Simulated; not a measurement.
# V2Se4Br2O16, r2SCAN: a self-consistent calculation at fixed positions

Program: an electronic-structure code (development build), plane waves with its own PAW datasets. The cell is a slab in vacuum. It was generated, and needn't be a real material.

## Input

Lengths are in Å, energies in eV and positions fractional. Keys for the starting density, mixing and convergence are left out.

```yaml
crystal:
  lattice:
    - [5.06111, 0.0, 0.0]
    - [2.192377, 4.52178, 0.0]
    - [0.0, 0.0, 31.16894409]
  atoms:
    - { symbol: V, position: [0.050752, 0.012596, 0.46928486] }
    - { symbol: V, position: [0.108631, 0.023048, 0.71357128] }
    - { symbol: Se, position: [0.39193, 0.366314, 0.41491418] }
    - { symbol: Se, position: [0.465686, 0.377359, 0.65941506] }
    - { symbol: Se, position: [0.648512, 0.635683, 0.27782822] }
    - { symbol: Se, position: [0.692082, 0.652964, 0.52369813] }
    - { symbol: Br, position: [0.026966, 0.012025, 0.34743227] }
    - { symbol: Br, position: [0.079576, 0.010559, 0.59109556] }
    - { symbol: O, position: [0.291106, 0.248487, 0.45237773] }
    - { symbol: O, position: [0.345007, 0.264984, 0.69776891] }
    - { symbol: O, position: [0.81354, 0.768282, 0.48213687] }
    - { symbol: O, position: [0.867136, 0.782557, 0.72729266] }
    - { symbol: O, position: [0.306626, 0.293395, 0.37014262] }
    - { symbol: O, position: [0.369063, 0.318746, 0.61550059] }
    - { symbol: O, position: [0.727888, 0.712903, 0.32220987] }
    - { symbol: O, position: [0.779447, 0.733018, 0.56607461] }
    - { symbol: O, position: [0.738305, 0.252507, 0.41912165] }
    - { symbol: O, position: [0.80673, 0.261682, 0.66358498] }
    - { symbol: O, position: [0.771326, 0.298574, 0.27402656] }
    - { symbol: O, position: [0.818268, 0.315778, 0.51891663] }
    - { symbol: O, position: [0.292529, 0.777557, 0.27270735] }
    - { symbol: O, position: [0.367056, 0.782191, 0.51928199] }
    - { symbol: O, position: [0.266339, 0.718212, 0.41871368] }
    - { symbol: O, position: [0.333476, 0.723981, 0.66346078] }
kpoints:
  mp_grid: { grid: [4, 4, 1], shift: [0.5, 0.0, 0.0] }
magnetization:
  spin_polarized: false
scf:
  occupations: { method: fermi_dirac }
  lower_state_search: "off"
hamiltonian:
  pseudopotentials: { kind: paw }
  xc: r2scan
efield:
  axis: 3
  dipole_correction: true
basis:
  ecutwfc: 500
```

## Result

- Free energy: -42392.4544 eV per cell, -1766.3523 eV per atom (its zero depends on the PAW datasets)
- Energy extrapolated to zero smearing: -42392.1119 eV per cell
- Valence electrons: 200
- k-points at the start of the run: 8
- Spin: not polarised

Electrons near each atom are the smooth valence density's integral over a sphere (radii in Å: V 1.40, Se 1.40, Br 1.40, O 0.95). The spheres may overlap, only waves up to 11 Å⁻¹ are summed, and the values aren't ionic charges.

| Atom | Electrons |
|---|---|
| V 1 | 11.84 |
| V 2 | 11.68 |
| Se 3 | 19.81 |
| Se 4 | 19.86 |
| Se 5 | 18.34 |
| Se 6 | 20.23 |
| Br 7 | 5.68 |
| Br 8 | 5.76 |
| O 9 | 6.08 |
| O 10 | 5.97 |
| O 11 | 5.84 |
| O 12 | 5.36 |
| O 13 | 5.87 |
| O 14 | 5.92 |
| O 15 | 5.86 |
| O 16 | 5.98 |
| O 17 | 5.88 |
| O 18 | 5.91 |
| O 19 | 5.86 |
| O 20 | 5.99 |
| O 21 | 5.69 |
| O 22 | 6.08 |
| O 23 | 5.88 |
| O 24 | 5.91 |

Long-wave Fourier components of the smooth valence density, as its integral over the cell times exp(-iG·r), in electrons:

| h k l | d, Å | Re | Im |
|---|---|---|---|
| 0 0 1 | 31.169 | -128 | -0.04 |
| 0 0 2 | 15.585 | 3.91 | -0.53 |
| 0 0 3 | 10.390 | 29.5 | -8.24 |
| 0 0 4 | 7.792 | 21.2 | 26.1 |
| 0 0 5 | 6.234 | -44.2 | -29.6 |
| 0 0 6 | 5.195 | 5.40 | 3.73 |
| 1 0 0 | 4.554 | -16.2 | 1.41 |
| 0 1 0 | 4.522 | -12.5 | -0.33 |
| 1 0 1 | 4.506 | 22.8 | 7.45 |
| 1 0 -1 | 4.506 | -3.43 | -6.33 |
| 0 1 1 | 4.475 | 20.6 | 14.3 |
| 0 1 -1 | 4.475 | -4.22 | -8.22 |
| 0 0 7 | 4.453 | 24.4 | 28.3 |
| 1 0 2 | 4.371 | 7.99 | 5.03 |

This state isn't known to be the ground state.
